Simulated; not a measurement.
# As2Li5, r2SCAN: a self-consistent calculation at fixed positions

Program: an electronic-structure code (development build), plane waves with its own PAW datasets. The cell is a crystal's, with a point defect. It was generated, and needn't be a real material.

## Input

Lengths are in Å, energies in eV and positions fractional. Keys for the starting density, mixing and convergence are left out.

```yaml
crystal:
  lattice:
    - [2.146153, 3.723026, 0.020459]
    - [-2.124134, 3.710313, 0.002429]
    - [0.032098, 0.023525, 7.673994]
  atoms:
    - { symbol: As, position: [0.309927, 0.336622, 0.253351] }
    - { symbol: As, position: [0.600027, 0.719313, 0.771516] }
    - { symbol: Li, position: [0.015046, 0.963001, 0.25645] }
    - { symbol: Li, position: [0.034845, 0.984881, 0.772582] }
    - { symbol: Li, position: [0.32452, 0.323424, 0.601956] }
    - { symbol: Li, position: [0.6648, 0.627224, 0.10597] }
    - { symbol: Li, position: [0.360161, 0.340855, 0.914055] }
kpoints:
  mp_grid: { grid: [5, 5, 3], shift: [0.0, 0.0, 0.5] }
magnetization:
  spin_polarized: false
scf:
  occupations: { method: fermi_dirac }
  lower_state_search: "off"
hamiltonian:
  pseudopotentials: { kind: paw }
  xc: r2scan
basis:
  ecutwfc: 500
```

## Result

- Free energy: -10758.5850 eV per cell, -1536.9407 eV per atom (its zero depends on the PAW datasets)
- Energy extrapolated to zero smearing: -10758.5302 eV per cell
- Valence electrons: 45
- k-points at the start of the run: 38
- Spin: not polarised

Electrons near each atom are the smooth valence density's integral over a sphere (radii in Å: As 1.40, Li 1.40). The spheres may overlap, only waves up to 11 Å⁻¹ are summed, and the values aren't ionic charges.

| Atom | Electrons |
|---|---|
| As 1 | 14.09 |
| As 2 | 14.21 |
| Li 3 | 2.91 |
| Li 4 | 3.14 |
| Li 5 | 2.65 |
| Li 6 | 2.78 |
| Li 7 | 2.88 |

Long-wave Fourier components of the smooth valence density, as its integral over the cell times exp(-iG·r), in electrons:

| h k l | d, Å | Re | Im |
|---|---|---|---|
| 0 0 1 | 7.674 | 4.14 | 1.17 |
| 0 0 2 | 3.837 | -25.0 | 2.23 |
| 1 1 0 | 3.717 | -10.2 | 0.30 |
| 1 0 0 | 3.712 | -12.9 | -6.25 |
| 0 1 0 | 3.693 | -7.61 | 0.12 |
| 1 0 1 | 3.355 | -15.4 | -2.96 |
| 1 1 1 | 3.353 | 15.6 | -1.34 |
| 1 1 -1 | 3.337 | -16.0 | -3.97 |
| 0 1 -1 | 3.333 | 15.5 | -0.68 |
| 1 0 -1 | 3.328 | 11.2 | 7.73 |
| 0 1 1 | 3.322 | -18.0 | 6.08 |
| 1 0 2 | 2.682 | 6.43 | 2.28 |
| 1 1 2 | 2.678 | 5.55 | 1.77 |
| 0 1 -2 | 2.666 | 3.32 | -3.25 |

This state isn't known to be the ground state.
